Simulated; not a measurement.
# Rh2Ba3B2Ga2Ge2H2, a composed functional: a self-consistent calculation at fixed positions

Program: an electronic-structure code (development build), plane waves with its own PAW datasets. The cell is a stack of two films. It was generated, and needn't be a real material.

## Input

Lengths are in Å, energies in eV and positions fractional. Keys for the starting density, mixing and convergence are left out.

```yaml
crystal:
  lattice:
    - [6.469168, -0.042399, 0.000163]
    - [1.266752, 3.998114, 0.025976]
    - [0.000269, 0.071368, 10.935219]
  atoms:
    - { symbol: Rh, position: [0.675531, 0.58544, 0.237237] }
    - { symbol: Rh, position: [0.583236, 0.113945, 0.076861] }
    - { symbol: Ba, position: [0.134289, 0.861174, 0.14947] }
    - { symbol: B, position: [0.559299, 0.140369, 0.258287] }
    - { symbol: B, position: [0.691213, 0.587862, 0.060632] }
    - { symbol: Ga, position: [0.236605, 0.749372, 0.527174] }
    - { symbol: Ga, position: [0.581236, 0.070693, 0.840297] }
    - { symbol: Ba, position: [0.661165, 0.022143, 0.49572] }
    - { symbol: Ba, position: [0.995615, 0.375982, 0.799527] }
    - { symbol: Ge, position: [0.050899, 0.348069, 0.456192] }
    - { symbol: Ge, position: [0.416459, 0.677007, 0.768467] }
    - { symbol: H, position: [0.452035, 0.63633, 0.420383] }
    - { symbol: H, position: [0.796436, 0.967557, 0.729762] }
kpoints:
  mp_grid: { grid: [3, 5, 2], shift: [0.0, 0.0, 0.5] }
magnetization:
  spin_polarized: false
scf:
  occupations: { method: fermi_dirac, width: 0.1304 }
  lower_state_search: "off"
hamiltonian:
  pseudopotentials: { kind: paw }
  xc:
    exchange: { pbe: { weight: 1.0, kappa: 0.829, mu: 0.1236 } }
    correlation: lyp
basis:
  ecutwfc: 420
```

## Result

- Free energy: -46504.9456 eV per cell, -3577.3035 eV per atom (its zero depends on the PAW datasets)
- Energy extrapolated to zero smearing: -46504.7957 eV per cell
- Valence electrons: 126
- k-points at the start of the run: 15
- Spin: not polarised

Electrons near each atom are the smooth valence density's integral over a sphere (radii in Å: Rh 1.40, Ba 1.40, B 1.15, Ga 1.40, Ge 1.40, H 0.66). The spheres may overlap, only waves up to 11 Å⁻¹ are summed, and the values aren't ionic charges.

| Atom | Electrons |
|---|---|
| Rh 1 | 16.42 |
| Rh 2 | 16.47 |
| Ba 3 | 7.31 |
| B 4 | 2.78 |
| B 5 | 2.81 |
| Ga 6 | 12.10 |
| Ga 7 | 12.20 |
| Ba 8 | 7.46 |
| Ba 9 | 7.38 |
| Ge 10 | 12.90 |
| Ge 11 | 12.95 |
| H 12 | 0.63 |
| H 13 | 0.67 |

Long-wave Fourier components of the smooth valence density, as its integral over the cell times exp(-iG·r), in electrons:

| h k l | d, Å | Re | Im |
|---|---|---|---|
| 0 0 1 | 10.934 | -0.81 | -3.71 |
| 1 0 0 | 6.180 | -23.7 | 9.71 |
| 0 0 2 | 5.467 | -3.54 | -1.52 |
| 1 0 -1 | 5.389 | -37.5 | 21.5 |
| 1 0 1 | 5.371 | -6.88 | 14.7 |
| 1 0 -2 | 4.103 | 15.2 | -16.2 |
| 1 0 2 | 4.087 | 14.9 | -7.77 |
| 0 1 0 | 4.006 | 1.30 | 4.87 |
| 1 1 0 | 3.934 | -1.11 | -2.56 |
| 0 1 1 | 3.777 | 10.5 | -1.64 |
| 0 1 -1 | 3.746 | 15.2 | -12.7 |
| 1 1 1 | 3.714 | -10.6 | 16.2 |
| 1 1 -1 | 3.690 | 1.93 | 7.21 |
| 0 0 3 | 3.645 | -42.7 | -18.2 |

This state isn't known to be the ground state.
